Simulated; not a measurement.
# HoNi5, a composed functional: a self-consistent calculation at fixed positions

Program: an electronic-structure code (development build), plane waves with its own PAW datasets. The cell is strained, with displaced atoms. It was generated, and needn't be a real material.

## Input

Lengths are in Å, energies in eV and positions fractional. Keys for the starting density, mixing and convergence are left out.

```yaml
crystal:
  lattice:
    - [2.414073, 4.354763, 0.037687]
    - [-2.400474, 4.346911, -0.011685]
    - [0.040064, 0.012182, 3.938401]
  atoms:
    - { symbol: Ho, position: [0.997843, 0.006394, 0.995584] }
    - { symbol: Ni, position: [0.329896, 0.325894, 0.999559] }
    - { symbol: Ni, position: [0.670761, 0.660891, 0.998071] }
    - { symbol: Ni, position: [0.502834, 0.497532, 0.496861] }
    - { symbol: Ni, position: [0.509278, 0.984417, 0.496186] }
    - { symbol: Ni, position: [0.98754, 0.500126, 0.50271] }
kpoints:
  mp_grid: { grid: [4, 4, 5], shift: [0.5, 0.5, 0.5] }
magnetization:
  spin_polarized: false
scf:
  occupations: { method: fermi_dirac }
  lower_state_search: "off"
hamiltonian:
  pseudopotentials: { kind: paw }
  xc: { exchange: rpbe, correlation: pbe }
basis:
  ecutwfc: 420
```

## Result

- Free energy: -40553.4887 eV per cell, -6758.9148 eV per atom (its zero depends on the PAW datasets)
- Energy extrapolated to zero smearing: -40553.0082 eV per cell
- Valence electrons: 111
- k-points at the start of the run: 40
- Spin: not polarised

Electrons near each atom are the smooth valence density's integral over a sphere (radii in Å: Ho 1.40, Ni 1.38). The spheres may overlap, only waves up to 11 Å⁻¹ are summed, and the values aren't ionic charges.

| Atom | Electrons |
|---|---|
| Ho 1 | 19.01 |
| Ni 2 | 17.83 |
| Ni 3 | 17.93 |
| Ni 4 | 17.86 |
| Ni 5 | 17.93 |
| Ni 6 | 17.93 |

Long-wave Fourier components of the smooth valence density, as its integral over the cell times exp(-iG·r), in electrons:

| h k l | d, Å | Re | Im |
|---|---|---|---|
| 1 1 0 | 4.351 | -15.4 | -2.96 |
| 1 0 0 | 4.218 | -14.0 | 2.65 |
| 0 1 0 | 4.207 | -14.5 | -0.02 |
| 0 0 1 | 3.938 | 0.78 | 0.26 |
| 1 1 1 | 2.928 | 12.8 | 0.80 |
| 1 1 -1 | 2.911 | 12.4 | 0.60 |
| 1 0 1 | 2.909 | 13.7 | -0.78 |
| 0 1 -1 | 2.896 | 13.5 | -2.18 |
| 0 1 1 | 2.854 | 13.2 | -2.20 |
| 1 0 -1 | 2.849 | 13.7 | -2.92 |
| 2 1 0 | 2.488 | 24.0 | -1.12 |
| 1 2 0 | 2.481 | 23.8 | 0.29 |
| 1 -1 0 | 2.407 | 23.4 | 0.08 |
| 2 2 0 | 2.175 | 33.6 | 1.21 |

This state isn't known to be the ground state.
